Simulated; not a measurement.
# Pb3InY2, r2SCAN: a self-consistent calculation at fixed positions

Program: an electronic-structure code (development build), plane waves with its own PAW datasets. The cell is a crystal's, with a point defect. It was generated, and needn't be a real material.

## Input

Lengths are in Å, energies in eV and positions fractional. Keys for the starting density, mixing and convergence are left out.

```yaml
crystal:
  lattice:
    - [4.569124, 0.000305, 0.005606]
    - [2.28401, -8.275814, 0.002136]
    - [-0.005483, -0.000361, -4.458209]
  atoms:
    - { symbol: Pb, position: [0.489416, 0.131595, 0.718799] }
    - { symbol: In, position: [0.569779, 0.892404, 0.237951] }
    - { symbol: "Y", position: [0.090555, 0.815012, 0.645289] }
    - { symbol: "Y", position: [0.980416, 0.134555, 0.16533] }
    - { symbol: Pb, position: [0.737635, 0.527809, 0.810751] }
    - { symbol: Pb, position: [0.197908, 0.427876, 0.247224] }
kpoints:
  mp_grid: { grid: [4, 2, 4], shift: [0.5, 0.0, 0.5] }
magnetization:
  spin_polarized: false
scf:
  occupations: { method: fermi_dirac, width: 0.0844 }
  lower_state_search: "off"
hamiltonian:
  pseudopotentials: { kind: paw }
  xc: r2scan
basis:
  ecutwfc: 500
```

## Result

- Free energy: -49095.2098 eV per cell, -8182.5350 eV per atom (its zero depends on the PAW datasets)
- Energy extrapolated to zero smearing: -49095.1707 eV per cell
- Valence electrons: 77
- k-points at the start of the run: 16
- Spin: not polarised

Electrons near each atom are the smooth valence density's integral over a sphere (radii in Å: Pb 1.40, In 1.40, Y 1.40). The spheres may overlap, only waves up to 11 Å⁻¹ are summed, and the values aren't ionic charges.

| Atom | Electrons |
|---|---|
| Pb 1 | 12.24 |
| In 2 | 11.68 |
| Y 3 | 8.81 |
| Y 4 | 8.95 |
| Pb 5 | 12.06 |
| Pb 6 | 12.12 |

Long-wave Fourier components of the smooth valence density, as its integral over the cell times exp(-iG·r), in electrons:

| h k l | d, Å | Re | Im |
|---|---|---|---|
| 0 1 0 | 8.276 | 4.33 | -3.59 |
| 0 0 1 | 4.458 | 2.00 | -1.17 |
| 1 0 0 | 4.404 | -3.09 | 0.91 |
| 1 1 0 | 4.404 | -13.5 | 1.03 |
| 0 2 0 | 4.138 | 10.9 | 2.02 |
| 0 1 1 | 3.925 | -5.88 | -6.86 |
| 0 1 -1 | 3.925 | -1.46 | -1.21 |
| 1 -1 0 | 3.519 | -3.32 | 0.17 |
| 1 2 0 | 3.519 | 4.36 | 7.29 |
| 1 0 -1 | 3.137 | 8.79 | 10.0 |
| 1 1 -1 | 3.137 | -0.63 | -14.6 |
| 1 1 1 | 3.130 | -0.35 | -0.81 |
| 1 0 1 | 3.130 | -7.19 | 0.45 |
| 0 2 1 | 3.033 | 20.7 | -6.47 |

This state isn't known to be the ground state.
